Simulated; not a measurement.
# Ba2Au4S4, r2SCAN: a self-consistent calculation at fixed positions

Program: an electronic-structure code (development build), plane waves with its own PAW datasets. The cell is a slab in vacuum. It was generated, and needn't be a real material.

## Input

Lengths are in Å, energies in eV and positions fractional. Keys for the starting density, mixing and convergence are left out.

```yaml
crystal:
  lattice:
    - [6.421352, 0.0, 0.0]
    - [3.187008, -7.205262, 0.0]
    - [0.0, 0.0, 17.726181]
  atoms:
    - { symbol: Ba, position: [0.295934, 0.906662, 0.124668] }
    - { symbol: Ba, position: [0.591094, 0.30699, 0.036565] }
    - { symbol: Au, position: [0.949162, 0.602229, 0.079875] }
    - { symbol: Au, position: [0.334296, 0.299978, 0.243569] }
    - { symbol: Au, position: [0.851985, 0.793571, 0.243895] }
    - { symbol: Au, position: [0.849383, 0.293026, 0.242851] }
    - { symbol: S, position: [0.105857, 0.292097, 0.044159] }
    - { symbol: S, position: [0.221613, 0.079528, 0.285961] }
    - { symbol: S, position: [0.81562, 0.893978, 0.114413] }
    - { symbol: S, position: [0.501608, 0.502021, 0.199912] }
kpoints:
  mp_grid: { grid: [3, 3, 1], shift: [0.0, 0.5, 0.0] }
magnetization:
  spin_polarized: false
scf:
  occupations: { method: fermi_dirac }
  lower_state_search: "off"
hamiltonian:
  pseudopotentials: { kind: paw }
  xc: r2scan
basis:
  ecutwfc: 500
```

## Result

- Free energy: -68212.4763 eV per cell, -6821.2476 eV per atom (its zero depends on the PAW datasets)
- Energy extrapolated to zero smearing: -68212.4582 eV per cell
- Valence electrons: 120
- k-points at the start of the run: 5
- Spin: not polarised

Electrons near each atom are the smooth valence density's integral over a sphere (radii in Å: Ba 1.40, Au 1.40, S 1.32). The spheres may overlap, only waves up to 11 Å⁻¹ are summed, and the values aren't ionic charges.

| Atom | Electrons |
|---|---|
| Ba 1 | 7.33 |
| Ba 2 | 7.30 |
| Au 3 | 18.03 |
| Au 4 | 17.92 |
| Au 5 | 17.63 |
| Au 6 | 17.87 |
| S 7 | 5.38 |
| S 8 | 5.39 |
| S 9 | 5.54 |
| S 10 | 5.43 |

Long-wave Fourier components of the smooth valence density, as its integral over the cell times exp(-iG·r), in electrons:

| h k l | d, Å | Re | Im |
|---|---|---|---|
| 0 0 1 | 17.726 | 45.2 | -91.0 |
| 0 0 2 | 8.863 | -40.3 | -41.2 |
| 0 1 0 | 7.205 | -13.3 | -13.7 |
| 0 1 1 | 6.675 | -23.1 | 8.50 |
| 0 1 -1 | 6.675 | 0.53 | -3.75 |
| 0 0 3 | 5.909 | -5.02 | 22.0 |
| 1 0 0 | 5.872 | 21.1 | 11.0 |
| 1 1 0 | 5.858 | -20.8 | 12.0 |
| 0 1 2 | 5.591 | 4.56 | 21.9 |
| 0 1 -2 | 5.591 | -14.0 | 4.93 |
| 1 0 1 | 5.575 | 19.2 | -8.79 |
| 1 0 -1 | 5.575 | 2.56 | 19.7 |
| 1 1 1 | 5.562 | -1.53 | 19.9 |
| 1 1 -1 | 5.562 | -19.1 | -8.03 |

This state isn't known to be the ground state.
